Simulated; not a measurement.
# FeLaO3, PBE0: a self-consistent calculation at fixed positions

Program: an electronic-structure code (development build), plane waves with its own PAW datasets. The cell is a known structure type with other elements put in, at an estimated volume. It was generated, and needn't be a real material.

## Input

Lengths are in Å, energies in eV and positions fractional. Keys for the starting density, mixing and convergence are left out.

```yaml
crystal:
  lattice:
    - [3.81698382, 0.0, 0.0]
    - [0.0, 3.81698382, 0.0]
    - [0.0, 0.0, 3.97051379]
  atoms:
    - { symbol: Fe, position: [0.0, 0.0, 0.0], spin: 4.0 }
    - { symbol: La, position: [0.5, 0.5, 0.5] }
    - { symbol: O, position: [0.0, 0.0, 0.5] }
    - { symbol: O, position: [0.5, 0.0, 0.0] }
    - { symbol: O, position: [0.0, 0.5, 0.0] }
kpoints:
  mp_grid: { grid: [5, 5, 5], shift: [0, 0, 0] }
magnetization:
  spin_polarized: true
scf:
  occupations: { method: fermi_dirac }
hamiltonian:
  pseudopotentials: { kind: paw }
  xc: pbe0
basis:
  ecutwfc: 420
```

## Result

- Free energy: -12439.8106 eV per cell, -2487.9621 eV per atom (its zero depends on the PAW datasets)
- Energy extrapolated to zero smearing: -12439.8106 eV per cell
- Valence electrons: 45
- k-points at the start of the run: 18
- Spin: collinear
- Total spin moment of the cell: about 5.0 μB

Electrons near each atom are the smooth valence density's integral over a sphere (radii in Å: Fe 1.40, La 1.40, O 0.95). The spheres may overlap, only waves up to 11 Å⁻¹ are summed, and the values aren't ionic charges. The spin moments are the program's own, from other spheres that don't overlap.

| Atom | Electrons | Spin moment, μB |
|---|---|---|
| Fe 1 | 16.57 | 3.98 |
| La 2 | 8.03 | -0.01 |
| O 3 | 5.78 | 0.20 |
| O 4 | 5.81 | 0.22 |
| O 5 | 5.81 | 0.22 |

Long-wave Fourier components of the smooth valence density, as its integral over the cell times exp(-iG·r), in electrons:

| h k l | d, Å | Re | Im |
|---|---|---|---|
| 0 0 1 | 3.970 | 12.1 | 0.00 |
| 0 1 0 | 3.817 | 12.1 | 0.00 |
| 1 0 0 | 3.817 | 12.1 | 0.00 |
| 0 1 1 | 2.752 | 9.70 | 0.00 |
| 0 1 -1 | 2.752 | 9.70 | 0.00 |
| 1 0 1 | 2.752 | 9.70 | 0.00 |
| 1 0 -1 | 2.752 | 9.70 | 0.00 |
| 1 1 0 | 2.699 | 9.51 | 0.00 |
| 1 -1 0 | 2.699 | 9.51 | 0.00 |
| 1 1 1 | 2.232 | -3.48 | 0.00 |
| 1 1 -1 | 2.232 | -3.48 | 0.00 |
| 1 -1 1 | 2.232 | -3.48 | 0.00 |
| 1 -1 -1 | 2.232 | -3.48 | 0.00 |
| 0 0 2 | 1.985 | 18.7 | 0.00 |

This state isn't known to be the ground state. A hybrid can settle in a wrong state on a partly filled d or f shell, so these values are doubtful.
